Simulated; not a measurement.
# F3KMn, BLYP with spin-orbit coupling: a self-consistent calculation at fixed positions

Program: an electronic-structure code (development build), plane waves with its own PAW datasets. The cell is strained, with displaced atoms. It was generated, and needn't be a real material.

## Input

Lengths are in Å, energies in eV and positions fractional. Keys for the starting density, mixing and convergence are left out.

```yaml
crystal:
  lattice:
    - [4.090303, 0.028137, 0.115046]
    - [0.028137, 4.208377, -0.080861]
    - [0.115046, -0.080861, 4.044574]
  atoms:
    - { symbol: F, position: [0.492629, 0.949812, 0.025156] }
    - { symbol: F, position: [0.051806, 0.528477, 0.965139] }
    - { symbol: F, position: [0.925204, 0.965432, 0.407709] }
    - { symbol: K, position: [0.503741, 0.51784, 0.517757] }
    - { symbol: Mn, position: [0.983189, 0.01851, 0.001932], spin: 4.5, spin_axis: [0.99958, 0.00688, 0.02811] }
kpoints:
  mp_grid: { grid: [5, 4, 5], shift: [0.0, 0.0, 0.5] }
magnetization:
  noncollinear: true
  spin_orbit: true
scf:
  occupations: { method: fermi_dirac, width: 0.0361 }
hamiltonian:
  pseudopotentials: { kind: paw_fr }
  xc: blyp
basis:
  ecutwfc: 420
```

## Result

- Free energy: -7885.4746 eV per cell, -1577.0949 eV per atom (its zero depends on the PAW datasets)
- Energy extrapolated to zero smearing: -7885.4746 eV per cell
- Valence electrons: 45
- k-points at the start of the run: 100
- Spin: spinor wavefunctions
- Total spin moment of the cell: about (5.0, 0.0, 0.1) μB

Electrons near each atom are the smooth valence density's integral over a sphere (radii in Å: F 0.96, K 1.40, Mn 1.40). The spheres may overlap, only waves up to 11 Å⁻¹ are summed, and the values aren't ionic charges. The spin moments are the program's own, under a smooth weight round each atom that overlaps its neighbours', so an atom can show some of a neighbour's spin and they needn't add up to the total.

| Atom | Electrons | Spin moment (x, y, z), μB |
|---|---|---|
| F 1 | 6.75 | 0.37, 0.00, 0.01 |
| F 2 | 6.73 | 0.31, 0.00, 0.01 |
| F 3 | 6.86 | 0.69, 0.01, 0.02 |
| K 4 | 7.86 | 0.01, 0.00, 0.00 |
| Mn 5 | 15.13 | 4.19, 0.03, 0.12 |

Long-wave Fourier components of the smooth valence density, as its integral over the cell times exp(-iG·r), in electrons:

| h k l | d, Å | Re | Im |
|---|---|---|---|
| 0 1 0 | 4.206 | 11.5 | 3.76 |
| 1 0 0 | 4.085 | 10.7 | 1.94 |
| 0 0 1 | 4.037 | 12.7 | -2.47 |
| 0 1 -1 | 2.972 | 9.94 | 5.51 |
| 1 0 1 | 2.957 | 12.4 | -4.45 |
| 1 1 0 | 2.953 | 9.50 | 3.40 |
| 1 -1 0 | 2.908 | 9.45 | 6.30 |
| 0 1 1 | 2.856 | 10.9 | -5.60 |
| 1 0 -1 | 2.793 | 8.63 | -1.69 |
| 1 -1 1 | 2.440 | -7.65 | 0.08 |
| 1 1 1 | 2.399 | -5.57 | -3.44 |
| 1 1 -1 | 2.369 | -7.34 | 0.37 |
| 1 -1 -1 | 2.287 | -8.38 | 4.90 |
| 0 2 0 | 2.103 | 22.2 | 0.19 |

This state isn't known to be the ground state.
